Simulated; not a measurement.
# Li12F11, r2SCAN: a self-consistent calculation at fixed positions

Program: an electronic-structure code (development build), plane waves with its own PAW datasets. The cell is a crystal's, with a point defect. It was generated, and needn't be a real material.

## Input

Lengths are in Å, energies in eV and positions fractional. Keys for the starting density, mixing and convergence are left out.

```yaml
crystal:
  lattice:
    - [0.0, 4.0862398, 4.0862398]
    - [4.0862398, 0.0, 4.0862398]
    - [6.1293597, 6.1293597, 0.0]
  atoms:
    - { symbol: Li, position: [0.0, 0.0, 0.0] }
    - { symbol: Li, position: [0.0, 0.0, 0.333333333] }
    - { symbol: Li, position: [0.0, 0.0, 0.666666667], spin: 0.1667 }
    - { symbol: Li, position: [0.0, 0.5, 0.0], spin: 0.1667 }
    - { symbol: Li, position: [0.0, 0.5, 0.333333333] }
    - { symbol: Li, position: [0.0, 0.5, 0.666666667], spin: 0.1667 }
    - { symbol: Li, position: [0.5, 0.0, 0.0], spin: 0.1667 }
    - { symbol: Li, position: [0.5, 0.0, 0.333333333] }
    - { symbol: Li, position: [0.5, 0.0, 0.666666667], spin: 0.1667 }
    - { symbol: Li, position: [0.5, 0.5, 0.0], spin: 0.1667 }
    - { symbol: Li, position: [0.5, 0.5, 0.333333333] }
    - { symbol: Li, position: [0.5, 0.5, 0.666666667] }
    - { symbol: F, position: [0.25, 0.25, 0.166666667] }
    - { symbol: F, position: [0.25, 0.25, 0.5] }
    - { symbol: F, position: [0.25, 0.25, 0.833333333] }
    - { symbol: F, position: [0.25, 0.75, 0.166666667] }
    - { symbol: F, position: [0.25, 0.75, 0.5] }
    - { symbol: F, position: [0.25, 0.75, 0.833333333] }
    - { symbol: F, position: [0.75, 0.25, 0.166666667] }
    - { symbol: F, position: [0.75, 0.25, 0.5] }
    - { symbol: F, position: [0.75, 0.25, 0.833333333] }
    - { symbol: F, position: [0.75, 0.75, 0.166666667] }
    - { symbol: F, position: [0.75, 0.75, 0.5] }
kpoints:
  mp_grid: { grid: [4, 4, 3], shift: [0.5, 0.5, 0.0] }
magnetization:
  spin_polarized: true
scf:
  occupations: { method: fermi_dirac }
hamiltonian:
  pseudopotentials: { kind: paw }
  xc: r2scan
basis:
  ecutwfc: 500
```

## Result

- Free energy: -11405.4694 eV per cell, -495.8900 eV per atom (its zero depends on the PAW datasets)
- Energy extrapolated to zero smearing: -11405.4692 eV per cell
- Valence electrons: 113
- k-points at the start of the run: 16
- Spin: collinear
- Total spin moment of the cell: about 1.0 μB

Electrons near each atom are the smooth valence density's integral over a sphere (radii in Å: Li 1.40, F 0.96). The spheres may overlap, only waves up to 11 Å⁻¹ are summed, and the values aren't ionic charges. The spin moments are the program's own, from other spheres that don't overlap.

| Atom | Electrons | Spin moment, μB |
|---|---|---|
| Li 1 | 3.42 | 0.00 |
| Li 2 | 3.42 | 0.00 |
| Li 3 | 3.28 | 0.02 |
| Li 4 | 3.28 | 0.02 |
| Li 5 | 3.42 | 0.00 |
| Li 6 | 3.28 | 0.02 |
| Li 7 | 3.28 | 0.02 |
| Li 8 | 3.42 | 0.00 |
| Li 9 | 3.28 | 0.02 |
| Li 10 | 3.28 | 0.02 |
| Li 11 | 3.42 | 0.00 |
| Li 12 | 3.42 | 0.00 |
| F 13 | 6.77 | 0.00 |
| F 14 | 6.77 | 0.00 |
| F 15 | 6.76 | 0.02 |
| F 16 | 6.77 | 0.01 |
| F 17 | 6.77 | 0.01 |
| F 18 | 6.76 | 0.02 |
| F 19 | 6.77 | 0.01 |
| F 20 | 6.77 | 0.01 |
| F 21 | 6.76 | 0.02 |
| F 22 | 6.77 | 0.01 |
| F 23 | 6.77 | 0.01 |

Long-wave Fourier components of the smooth valence density, as its integral over the cell times exp(-iG·r), in electrons:

| h k l | d, Å | Re | Im |
|---|---|---|---|
| 0 0 1 | 7.078 | -3.34 | -5.78 |
| 1 1 1 | 5.005 | 3.19 | 5.52 |
| 0 1 0 | 4.718 | 0.00 | -6.31 |
| 1 0 0 | 4.718 | 0.00 | -6.31 |
| 1 0 1 | 4.718 | 5.46 | -3.15 |
| 0 1 1 | 4.718 | 5.46 | -3.15 |
| 1 1 0 | 4.086 | 6.10 | 0.00 |
| 1 1 2 | 4.086 | -3.05 | 5.28 |
| 0 0 2 | 3.539 | 2.92 | -5.05 |
| 0 1 -1 | 3.433 | -4.99 | -2.88 |
| 0 1 2 | 3.433 | 5.00 | 2.88 |
| 1 0 2 | 3.433 | 5.00 | 2.88 |
| 1 0 -1 | 3.433 | -4.99 | -2.88 |
| 1 1 -1 | 2.889 | 2.67 | -4.62 |

This state isn't known to be the ground state.
